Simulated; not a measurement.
# CoNi3Si4Ti4, a composed functional +U: a self-consistent calculation at fixed positions

Program: an electronic-structure code (development build), plane waves with its own PAW datasets. The cell is a crystal's, with a point defect. It was generated, and needn't be a real material.

## Input

Lengths are in Å, energies in eV and positions fractional. Keys for the starting density, mixing and convergence are left out.

```yaml
crystal:
  lattice:
    - [6.010064, -0.011377, 0.011476]
    - [-0.012985, 6.866903, -0.094769]
    - [0.00685, -0.049561, 3.681751]
  atoms:
    - { symbol: Co, position: [0.140715, 0.571627, 0.256105] }
    - { symbol: Ni, position: [0.866995, 0.434211, 0.781666] }
    - { symbol: Ni, position: [0.639898, 0.937653, 0.248687] }
    - { symbol: Ni, position: [0.369043, 0.053946, 0.747186] }
    - { symbol: Si, position: [0.764036, 0.629726, 0.256014] }
    - { symbol: Si, position: [0.229504, 0.382383, 0.773239] }
    - { symbol: Si, position: [0.252185, 0.870381, 0.244709] }
    - { symbol: Si, position: [0.750203, 0.114103, 0.767238] }
    - { symbol: Ti, position: [0.014821, 0.181165, 0.235277] }
    - { symbol: Ti, position: [0.981991, 0.827685, 0.75235] }
    - { symbol: Ti, position: [0.511983, 0.333448, 0.257792] }
    - { symbol: Ti, position: [0.493943, 0.668546, 0.764052] }
kpoints:
  mp_grid: { grid: [3, 3, 5], shift: [0.5, 0.5, 0.0] }
magnetization:
  spin_polarized: false
scf:
  occupations: { method: fermi_dirac }
  lower_state_search: "off"
hamiltonian:
  pseudopotentials: { kind: paw }
  xc: { exchange: rpw86, correlation: vwn5 }
  hubbard:
    projectors: all-electron-ortho-atomic
    sites:
      - { species: Co, l: d, u_eff: 3.67 }
      - { species: Ni, l: d, u_eff: 5.57 }
      - { species: Ti, l: d, u_eff: 5.0 }
basis:
  ecutwfc: 420
```

## Result

- Free energy: -35673.7042 eV per cell, -2972.8087 eV per atom (its zero depends on the PAW datasets)
- Energy extrapolated to zero smearing: -35673.6174 eV per cell
- Valence electrons: 135
- k-points at the start of the run: 23
- Spin: not polarised

Electrons near each atom are the smooth valence density's integral over a sphere (radii in Å: Co 1.39, Ni 1.38, Si 1.40, Ti 1.40). The spheres may overlap, only waves up to 11 Å⁻¹ are summed, and the values aren't ionic charges.

| Atom | Electrons |
|---|---|
| Co 1 | 17.48 |
| Ni 2 | 18.40 |
| Ni 3 | 18.39 |
| Ni 4 | 18.26 |
| Si 5 | 4.18 |
| Si 6 | 4.16 |
| Si 7 | 4.17 |
| Si 8 | 4.14 |
| Ti 9 | 11.08 |
| Ti 10 | 11.15 |
| Ti 11 | 10.96 |
| Ti 12 | 11.06 |

Eigenvalues of the Hubbard occupation matrices (for one spin):

- Co 1 3d: 0.78 0.79 0.82 0.84 0.88
- Ni 2 3d: 0.90 0.90 0.91 0.92 0.93
- Ni 3 3d: 0.90 0.90 0.91 0.91 0.93
- Ni 4 3d: 0.90 0.90 0.91 0.92 0.93
- Ti 9 3d: 0.14 0.19 0.25 0.31 0.54
- Ti 10 3d: 0.14 0.16 0.32 0.34 0.51
- Ti 11 3d: 0.14 0.16 0.28 0.31 0.55
- Ti 12 3d: 0.13 0.21 0.23 0.38 0.49

Long-wave Fourier components of the smooth valence density, as its integral over the cell times exp(-iG·r), in electrons:

| h k l | d, Å | Re | Im |
|---|---|---|---|
| 0 1 0 | 6.865 | 0.72 | 1.19 |
| 1 0 0 | 6.010 | -0.32 | 1.47 |
| 1 -1 0 | 4.530 | -20.9 | 0.99 |
| 1 1 0 | 4.514 | -20.1 | -0.71 |
| 0 0 1 | 3.681 | 4.02 | 0.73 |
| 0 2 0 | 3.433 | 22.4 | 1.87 |
| 0 1 -1 | 3.281 | -0.41 | -1.07 |
| 0 1 1 | 3.208 | -3.55 | -1.20 |
| 1 0 1 | 3.144 | 2.30 | 2.98 |
| 1 0 -1 | 3.134 | 2.08 | 1.98 |
| 2 0 0 | 3.005 | 16.7 | 1.07 |
| 1 -2 0 | 2.985 | 22.6 | -0.26 |
| 1 2 0 | 2.976 | -29.8 | 0.90 |
| 1 -1 1 | 2.886 | 30.7 | -0.89 |

This state isn't known to be the ground state.
